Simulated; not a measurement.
# CsCdCl3, r2SCAN: a self-consistent calculation at fixed positions

Program: an electronic-structure code (development build), plane waves with its own PAW datasets. The cell is strained, with displaced atoms. It was generated, and needn't be a real material.

## Input

Lengths are in Å, energies in eV and positions fractional. Keys for the starting density, mixing and convergence are left out.

```yaml
crystal:
  lattice:
    - [5.039694, -0.036927, 0.044555]
    - [-0.036927, 5.137309, -0.068108]
    - [0.044555, -0.068108, 5.096409]
  atoms:
    - { symbol: Cs, position: [0.025543, 0.994922, 0.015541] }
    - { symbol: Cd, position: [0.494026, 0.518758, 0.481522] }
    - { symbol: Cl, position: [0.99447, 0.50194, 0.484227] }
    - { symbol: Cl, position: [0.493231, 0.013278, 0.511219] }
    - { symbol: Cl, position: [0.467389, 0.475014, 0.016161] }
kpoints:
  mp_grid: { grid: [4, 4, 4], shift: [0.5, 0.0, 0.5] }
magnetization:
  spin_polarized: false
scf:
  occupations: { method: fermi_dirac }
  lower_state_search: "off"
hamiltonian:
  pseudopotentials: { kind: paw }
  xc: r2scan
basis:
  ecutwfc: 500
```

## Result

- Free energy: -17213.2499 eV per cell, -3442.6500 eV per atom (its zero depends on the PAW datasets)
- Energy extrapolated to zero smearing: -17213.2499 eV per cell
- Valence electrons: 50
- k-points at the start of the run: 32
- Spin: not polarised

Electrons near each atom are the smooth valence density's integral over a sphere (radii in Å: Cs 1.40, Cd 1.40, Cl 1.28). The spheres may overlap, only waves up to 11 Å⁻¹ are summed, and the values aren't ionic charges.

| Atom | Electrons |
|---|---|
| Cs 1 | 6.70 |
| Cd 2 | 18.72 |
| Cl 3 | 6.30 |
| Cl 4 | 6.28 |
| Cl 5 | 6.31 |

Long-wave Fourier components of the smooth valence density, as its integral over the cell times exp(-iG·r), in electrons:

| h k l | d, Å | Re | Im |
|---|---|---|---|
| 0 1 0 | 5.136 | -16.5 | 0.91 |
| 0 0 1 | 5.095 | -16.6 | -3.28 |
| 1 0 0 | 5.039 | -16.6 | -2.74 |
| 0 1 -1 | 3.666 | 14.3 | -4.55 |
| 1 -1 0 | 3.622 | 14.3 | 0.97 |
| 1 0 1 | 3.614 | 14.3 | 0.08 |
| 1 1 0 | 3.571 | 14.1 | -0.09 |
| 0 1 1 | 3.570 | 14.5 | 0.53 |
| 1 0 -1 | 3.552 | 14.5 | -1.97 |
| 1 -1 1 | 2.997 | 0.49 | -3.95 |
| 1 1 -1 | 2.933 | -0.25 | 3.89 |
| 1 1 1 | 2.916 | -0.41 | -0.20 |
| 1 -1 -1 | 2.910 | -0.34 | 0.22 |
| 0 2 0 | 2.568 | 21.7 | -2.37 |

This state isn't known to be the ground state.
